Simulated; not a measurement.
# RbLu4Ge3, r2SCAN: a self-consistent calculation at fixed positions

Program: an electronic-structure code (development build), plane waves with its own PAW datasets. The cell is a known structure type with other elements put in, at an estimated volume. It was generated, and needn't be a real material.

## Input

Lengths are in Å, energies in eV and positions fractional. Keys for the starting density, mixing and convergence are left out.

```yaml
crystal:
  lattice:
    - [4.410305, 0.0, 0.0]
    - [-2.205153, 3.81944, 0.0]
    - [-2.205153, 1.273147, 12.136746]
  atoms:
    - { symbol: Rb, position: [0.5, 0.5, 0.5] }
    - { symbol: Lu, position: [0.08647, 0.91353, 0.25941] }
    - { symbol: Lu, position: [0.91353, 0.08647, 0.74059] }
    - { symbol: Lu, position: [0.30242, 0.69758, 0.90726] }
    - { symbol: Lu, position: [0.69758, 0.30242, 0.09274] }
    - { symbol: Ge, position: [0.231, 0.769, 0.693] }
    - { symbol: Ge, position: [0.769, 0.231, 0.307] }
    - { symbol: Ge, position: [0.0, 0.0, 0.0] }
kpoints:
  mp_grid: { grid: [5, 5, 2], shift: [0.5, 0.5, 0.0] }
magnetization:
  spin_polarized: false
scf:
  occupations: { method: fermi_dirac }
  lower_state_search: "off"
hamiltonian:
  pseudopotentials: { kind: paw }
  xc: r2scan
basis:
  ecutwfc: 500
```

## Result

- Free energy: -75163.5603 eV per cell, -9395.4450 eV per atom (its zero depends on the PAW datasets)
- Energy extrapolated to zero smearing: -75163.4984 eV per cell
- Valence electrons: 151
- k-points at the start of the run: 18
- Spin: not polarised

Electrons near each atom are the smooth valence density's integral over a sphere (radii in Å: Rb 1.40, Lu 1.40, Ge 1.40). The spheres may overlap, only waves up to 11 Å⁻¹ are summed, and the values aren't ionic charges.

| Atom | Electrons |
|---|---|
| Rb 1 | 7.51 |
| Lu 2 | 23.06 |
| Lu 3 | 23.06 |
| Lu 4 | 23.01 |
| Lu 5 | 23.01 |
| Ge 6 | 13.46 |
| Ge 7 | 13.46 |
| Ge 8 | 13.40 |

Long-wave Fourier components of the smooth valence density, as its integral over the cell times exp(-iG·r), in electrons:

| h k l | d, Å | Re | Im |
|---|---|---|---|
| 0 0 1 | 12.137 | 33.3 | 0.00 |
| 0 0 2 | 6.068 | -26.2 | 0.00 |
| 0 0 3 | 4.046 | 25.7 | 0.00 |
| 0 1 0 | 3.799 | 28.7 | 0.00 |
| 1 0 0 | 3.799 | 28.7 | 0.00 |
| 1 -1 -1 | 3.799 | 28.7 | 0.00 |
| 0 1 1 | 3.738 | -17.7 | 0.00 |
| 1 0 -1 | 3.738 | -17.7 | 0.00 |
| 1 -1 0 | 3.738 | -17.7 | 0.00 |
| 1 0 1 | 3.522 | 23.0 | 0.00 |
| 1 -1 -2 | 3.522 | 23.0 | 0.00 |
| 0 1 -1 | 3.522 | 23.0 | 0.00 |
| 0 1 2 | 3.382 | -52.4 | 0.00 |
| 1 0 -2 | 3.382 | -52.4 | 0.00 |

This state isn't known to be the ground state.
